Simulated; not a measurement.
# Ti4Yb2, PBE: a self-consistent calculation at fixed positions

Program: an electronic-structure code (development build), plane waves with its own PAW datasets. The cell is a known structure type with other elements put in, at an estimated volume. It was generated, and needn't be a real material.

## Input

Lengths are in Å, energies in eV and positions fractional. Keys for the starting density, mixing and convergence are left out.

```yaml
crystal:
  lattice:
    - [0.0, 3.75544251, 3.75544251]
    - [3.75544251, 0.0, 3.75544251]
    - [3.75544251, 3.75544251, 0.0]
  atoms:
    - { symbol: Ti, position: [0.625, 0.625, 0.625] }
    - { symbol: Ti, position: [0.125, 0.625, 0.625] }
    - { symbol: Ti, position: [0.625, 0.625, 0.125] }
    - { symbol: Ti, position: [0.625, 0.125, 0.625] }
    - { symbol: Yb, position: [0.0, 0.0, 0.0] }
    - { symbol: Yb, position: [0.25, 0.25, 0.25] }
kpoints:
  mp_grid: { grid: [4, 4, 4], shift: [0.0, 0.0, 0.0] }
magnetization:
  spin_polarized: true
scf:
  occupations: { method: fermi_dirac }
hamiltonian:
  pseudopotentials: { kind: paw }
  xc: pbe
basis:
  ecutwfc: 420
```

## Result

- Free energy: -37584.9022 eV per cell, -6264.1504 eV per atom (its zero depends on the PAW datasets)
- Energy extrapolated to zero smearing: -37584.6465 eV per cell
- Valence electrons: 96
- k-points at the start of the run: 8
- Spin: collinear
- Total spin moment of the cell: about -3.2 μB

Electrons near each atom are the smooth valence density's integral over a sphere (radii in Å: Ti 1.40, Yb 1.40). The spheres may overlap, only waves up to 11 Å⁻¹ are summed, and the values aren't ionic charges. The spin moments are the program's own, from other spheres that don't overlap.

| Atom | Electrons | Spin moment, μB |
|---|---|---|
| Ti 1 | 11.27 | -0.50 |
| Ti 2 | 11.27 | -0.50 |
| Ti 3 | 11.27 | -0.50 |
| Ti 4 | 11.27 | -0.50 |
| Yb 5 | 22.29 | -0.17 |
| Yb 6 | 22.29 | -0.17 |

Long-wave Fourier components of the smooth valence density, as its integral over the cell times exp(-iG·r), in electrons:

| h k l | d, Å | Re | Im |
|---|---|---|---|
| 0 1 0 | 4.336 | 6.44 | -6.44 |
| 1 0 0 | 4.336 | 6.44 | -6.44 |
| 1 1 1 | 4.336 | 6.44 | 6.44 |
| 0 0 1 | 4.336 | 6.44 | -6.44 |
| 1 2 1 | 2.655 | 30.4 | 0.00 |
| 2 1 1 | 2.655 | 30.4 | 0.00 |
| 1 1 2 | 2.655 | 30.4 | 0.00 |
| 1 -1 0 | 2.655 | 30.4 | 0.00 |
| 0 1 -1 | 2.655 | 30.4 | 0.00 |
| 1 0 -1 | 2.655 | 30.4 | 0.00 |
| 0 1 2 | 2.265 | 21.3 | 21.3 |
| 0 2 1 | 2.265 | 21.3 | 21.3 |
| 1 0 2 | 2.265 | 21.3 | 21.3 |
| 1 2 0 | 2.265 | 21.3 | 21.3 |

This state isn't known to be the ground state.
